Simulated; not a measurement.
# La2Co2O3Se2, PBE: a self-consistent calculation at fixed positions

Program: an electronic-structure code (development build), plane waves with its own PAW datasets. The cell is strained, with displaced atoms. It was generated, and needn't be a real material.

## Input

Lengths are in Å, energies in eV and positions fractional. Keys for the starting density, mixing and convergence are left out.

```yaml
crystal:
  lattice:
    - [0.002213, 4.015176, 0.009706]
    - [3.99899, 0.002213, 0.003415]
    - [1.992871, 1.986724, -9.066821]
  atoms:
    - { symbol: La, position: [0.679585, 0.683259, 0.637194] }
    - { symbol: La, position: [0.320639, 0.306544, 0.369233] }
    - { symbol: Co, position: [0.992542, 0.502757, 0.996105] }
    - { symbol: Co, position: [0.495214, 0.991988, 0.001163] }
    - { symbol: O, position: [0.261615, 0.752738, 0.494859] }
    - { symbol: O, position: [0.741058, 0.249433, 0.499745] }
    - { symbol: O, position: [0.492448, 0.489543, 0.00186] }
    - { symbol: Se, position: [0.101579, 0.086195, 0.809099] }
    - { symbol: Se, position: [0.905776, 0.902698, 0.185358] }
kpoints:
  mp_grid: { grid: [5, 5, 2], shift: [0.0, 0.5, 0.0] }
magnetization:
  spin_polarized: false
scf:
  occupations: { method: fermi_dirac }
  lower_state_search: "off"
hamiltonian:
  pseudopotentials: { kind: paw }
  xc: pbe
basis:
  ecutwfc: 420
```

## Result

- Free energy: -35401.6308 eV per cell, -3933.5145 eV per atom (its zero depends on the PAW datasets)
- Energy extrapolated to zero smearing: -35401.5054 eV per cell
- Valence electrons: 106
- k-points at the start of the run: 26
- Spin: not polarised

Electrons near each atom are the smooth valence density's integral over a sphere (radii in Å: La 1.40, Co 1.39, O 0.95, Se 1.40). The spheres may overlap, only waves up to 11 Å⁻¹ are summed, and the values aren't ionic charges.

| Atom | Electrons |
|---|---|
| La 1 | 8.31 |
| La 2 | 8.36 |
| Co 3 | 16.63 |
| Co 4 | 16.64 |
| O 5 | 5.75 |
| O 6 | 5.75 |
| O 7 | 5.65 |
| Se 8 | 15.11 |
| Se 9 | 15.10 |

Long-wave Fourier components of the smooth valence density, as its integral over the cell times exp(-iG·r), in electrons:

| h k l | d, Å | Re | Im |
|---|---|---|---|
| 0 0 1 | 9.073 | 25.5 | 0.47 |
| 0 0 2 | 4.537 | 24.9 | 0.15 |
| 1 0 0 | 3.924 | 9.83 | -0.48 |
| 1 0 1 | 3.916 | 12.1 | 0.49 |
| 0 1 0 | 3.907 | 11.7 | 1.20 |
| 0 1 1 | 3.904 | 10.5 | 1.28 |
| 1 0 -1 | 3.353 | 0.07 | -0.11 |
| 0 1 -1 | 3.338 | -0.31 | 1.35 |
| 1 0 2 | 3.338 | -0.19 | 0.52 |
| 0 1 2 | 3.333 | -0.72 | -0.58 |
| 0 0 3 | 3.024 | 6.95 | -1.46 |
| 1 1 1 | 2.835 | -0.66 | -0.43 |
| 1 -1 0 | 2.832 | -0.73 | -2.06 |
| 1 1 0 | 2.709 | -8.26 | -1.02 |

This state isn't known to be the ground state.
